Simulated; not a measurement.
# Ag2F6Rb2, a composed functional: a self-consistent calculation at fixed positions

Program: an electronic-structure code (development build), plane waves with its own PAW datasets. The cell is strained, with displaced atoms. It was generated, and needn't be a real material.

## Input

Lengths are in Å, energies in eV and positions fractional. Keys for the starting density, mixing and convergence are left out.

```yaml
crystal:
  lattice:
    - [-3.295926, 3.273129, 4.251792]
    - [3.331993, -3.186023, 4.213483]
    - [3.071939, 2.962036, -4.186411]
  atoms:
    - { symbol: Ag, position: [0.512354, 0.013999, 0.521442] }
    - { symbol: Ag, position: [0.993479, 0.500176, 0.500646] }
    - { symbol: F, position: [0.752552, 0.250389, 0.496633] }
    - { symbol: F, position: [0.254713, 0.773903, 0.504826] }
    - { symbol: Rb, position: [0.253185, 0.25773, 0.008147] }
    - { symbol: Rb, position: [0.743432, 0.736911, 0.975838] }
    - { symbol: F, position: [0.725331, 0.229996, 0.951198] }
    - { symbol: F, position: [0.221885, 0.256112, 0.498589] }
    - { symbol: F, position: [0.273368, 0.782077, 0.047748] }
    - { symbol: F, position: [0.772751, 0.723171, 0.501479] }
kpoints:
  mp_grid: { grid: [4, 4, 4], shift: [0.5, 0.5, 0.5] }
magnetization:
  spin_polarized: false
scf:
  occupations: { method: fermi_dirac }
  lower_state_search: "off"
hamiltonian:
  pseudopotentials: { kind: paw }
  xc: { exchange: { rpw86: 0.49, pbe: 0.51 }, correlation: lyp }
basis:
  ecutwfc: 420
```

## Result

- Free energy: -26668.6572 eV per cell, -2666.8657 eV per atom (its zero depends on the PAW datasets)
- Energy extrapolated to zero smearing: -26668.6255 eV per cell
- Valence electrons: 98
- k-points at the start of the run: 32
- Spin: not polarised

Electrons near each atom are the smooth valence density's integral over a sphere (radii in Å: Ag 1.40, F 0.96, Rb 1.40). The spheres may overlap, only waves up to 11 Å⁻¹ are summed, and the values aren't ionic charges.

| Atom | Electrons |
|---|---|
| Ag 1 | 18.36 |
| Ag 2 | 18.01 |
| F 3 | 6.69 |
| F 4 | 6.67 |
| Rb 5 | 7.43 |
| Rb 6 | 7.43 |
| F 7 | 6.74 |
| F 8 | 6.65 |
| F 9 | 6.67 |
| F 10 | 6.67 |

Long-wave Fourier components of the smooth valence density, as the integral over the cell of the density times exp(-iG·r), in electrons:

| h k l | d, Å | Re | Im |
|---|---|---|---|
| 0 1 0 | 5.124 | 0.78 | -1.62 |
| 1 0 -1 | 5.077 | 0.63 | 0.12 |
| 1 0 0 | 5.065 | -0.28 | 1.87 |
| 0 1 -1 | 4.963 | -0.44 | -0.46 |
| 1 -1 0 | 4.626 | -31.8 | -2.70 |
| 0 0 1 | 4.308 | -31.7 | 2.77 |
| 1 1 -1 | 4.232 | 31.0 | 2.20 |
| 1 -1 -1 | 3.196 | 24.3 | 2.73 |
| 2 0 -1 | 3.136 | -23.8 | -0.71 |
| 1 -1 1 | 3.111 | 23.8 | -0.14 |
| 0 2 -1 | 3.109 | -23.6 | 1.32 |
| 1 1 0 | 3.051 | -23.2 | -1.01 |
| 1 1 -2 | 2.988 | -22.7 | -3.59 |
| 2 -1 -1 | 2.768 | -4.15 | 0.30 |

This state isn't known to be the ground state.
